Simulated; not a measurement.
# CuTe, r2SCAN +U: a self-consistent calculation at fixed positions

Program: an electronic-structure code (development build), plane waves with its own PAW datasets. The cell is a known structure type with other elements put in, at an estimated volume. It was generated, and needn't be a real material.

## Input

Lengths are in Å, energies in eV and positions fractional. Keys for the starting density, mixing and convergence are left out.

```yaml
crystal:
  lattice:
    - [0.0, 2.88367269, 2.88367269]
    - [2.88367269, 0.0, 2.88367269]
    - [2.88367269, 2.88367269, 0.0]
  atoms:
    - { symbol: Cu, position: [0.0, 0.0, 0.0], spin: 1.0 }
    - { symbol: Te, position: [0.5, 0.5, 0.5] }
kpoints:
  mp_grid: { grid: [5, 5, 5], shift: [0.0, 0.0, 0.0] }
magnetization:
  spin_polarized: true
scf:
  occupations: { method: fermi_dirac }
hamiltonian:
  pseudopotentials: { kind: paw }
  xc: r2scan
  hubbard:
    projectors: all-electron-ortho-atomic
    sites: [{ species: Cu, l: d, u_eff: 3.39 }]
basis:
  ecutwfc: 500
```

## Result

- Free energy: -13625.5079 eV per cell, -6812.7540 eV per atom (its zero depends on the PAW datasets)
- Energy extrapolated to zero smearing: -13625.4914 eV per cell
- Valence electrons: 35
- k-points at the start of the run: 10
- Spin: collinear, with every site's spin moment under 0.01 μB

Electrons near each atom are the smooth valence density's integral over a sphere (radii in Å: Cu 1.40, Te 1.40). The spheres may overlap, only waves up to 11 Å⁻¹ are summed, and the values aren't ionic charges.

| Atom | Electrons |
|---|---|
| Cu 1 | 18.20 |
| Te 2 | 13.92 |

Eigenvalues of the Hubbard occupation matrices (spin up; spin down):

- Cu 1 3d: 0.96 0.96 1.00 1.00 1.00; 0.96 0.96 1.00 1.00 1.00

Long-wave Fourier components of the smooth valence density, as the integral over the cell of the density times exp(-iG·r), in electrons:

| h k l | d, Å | Re | Im |
|---|---|---|---|
| 0 0 1 | 3.330 | 5.04 | 0.00 |
| 0 1 0 | 3.330 | 5.04 | 0.00 |
| 1 0 0 | 3.330 | 5.04 | 0.00 |
| 1 1 1 | 3.330 | 5.04 | 0.00 |
| 0 1 1 | 2.884 | 23.3 | 0.00 |
| 1 0 1 | 2.884 | 23.3 | 0.00 |
| 1 1 0 | 2.884 | 23.3 | 0.00 |
| 0 1 -1 | 2.039 | 17.8 | 0.00 |
| 1 0 -1 | 2.039 | 17.8 | 0.00 |
| 1 1 2 | 2.039 | 17.8 | 0.00 |
| 1 -1 0 | 2.039 | 17.8 | 0.00 |
| 1 2 1 | 2.039 | 17.8 | 0.00 |
| 2 1 1 | 2.039 | 17.8 | 0.00 |
| 0 1 2 | 1.739 | 5.29 | 0.00 |

This state isn't known to be the ground state.
